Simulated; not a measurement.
# Si2N2, PBE: a self-consistent calculation at fixed positions

Program: an electronic-structure code (development build), plane waves with its own PAW datasets. The cell is a known structure type with other elements put in, then strained and with its atoms displaced. It was generated, and needn't be a real material.

## Input

Lengths are in Å, energies in eV and positions fractional. Keys for the starting density, mixing and convergence are left out.

```yaml
crystal:
  lattice:
    - [1.645104, 2.794006, 0.056562]
    - [-1.543768, 2.735499, -0.02826]
    - [0.137795, 0.026545, 4.896265]
  atoms:
    - { symbol: Si, position: [0.300232, 0.35808, 0.994541] }
    - { symbol: Si, position: [0.682503, 0.684845, 0.462014] }
    - { symbol: "N", position: [0.416355, 0.349409, 0.427389] }
    - { symbol: "N", position: [0.601747, 0.686084, 0.862481] }
kpoints:
  mp_grid: { grid: [6, 7, 4], shift: [0.0, 0.0, 0.5] }
magnetization:
  spin_polarized: false
scf:
  occupations: { method: fermi_dirac }
  lower_state_search: "off"
hamiltonian:
  pseudopotentials: { kind: paw }
  xc: pbe
basis:
  ecutwfc: 420
```

## Result

- Free energy: -2038.3442 eV per cell, -509.5860 eV per atom (its zero depends on the PAW datasets)
- Energy extrapolated to zero smearing: -2038.3147 eV per cell
- Valence electrons: 18
- k-points at the start of the run: 84
- Spin: not polarised

Electrons near each atom are the smooth valence density's integral over a sphere (radii in Å: Si 1.40, N 1.02). The spheres may overlap, only waves up to 11 Å⁻¹ are summed, and the values aren't ionic charges.

| Atom | Electrons |
|---|---|
| Si 1 | 3.90 |
| Si 2 | 4.71 |
| N 3 | 5.16 |
| N 4 | 5.03 |

Long-wave Fourier components of the smooth valence density, as its integral over the cell times exp(-iG·r), in electrons:

| h k l | d, Å | Re | Im |
|---|---|---|---|
| 0 0 1 | 4.891 | -1.00 | 0.83 |
| 1 0 0 | 2.803 | -5.87 | 0.34 |
| 1 1 0 | 2.763 | -1.40 | 0.13 |
| 0 1 0 | 2.716 | -3.92 | 0.47 |
| 1 0 1 | 2.489 | -0.89 | 0.79 |
| 0 0 2 | 2.445 | 2.06 | 5.14 |
| 0 1 -1 | 2.418 | 3.53 | 3.04 |
| 1 1 1 | 2.415 | 2.53 | -4.10 |
| 1 1 -1 | 2.397 | -3.89 | -3.15 |
| 1 0 -1 | 2.379 | 2.55 | 2.23 |
| 0 1 1 | 2.333 | -2.10 | 3.03 |
| 1 0 2 | 1.893 | -1.20 | -3.66 |
| 0 1 -2 | 1.857 | -0.08 | 0.36 |
| 1 1 2 | 1.839 | 0.52 | 1.15 |

This state isn't known to be the ground state.
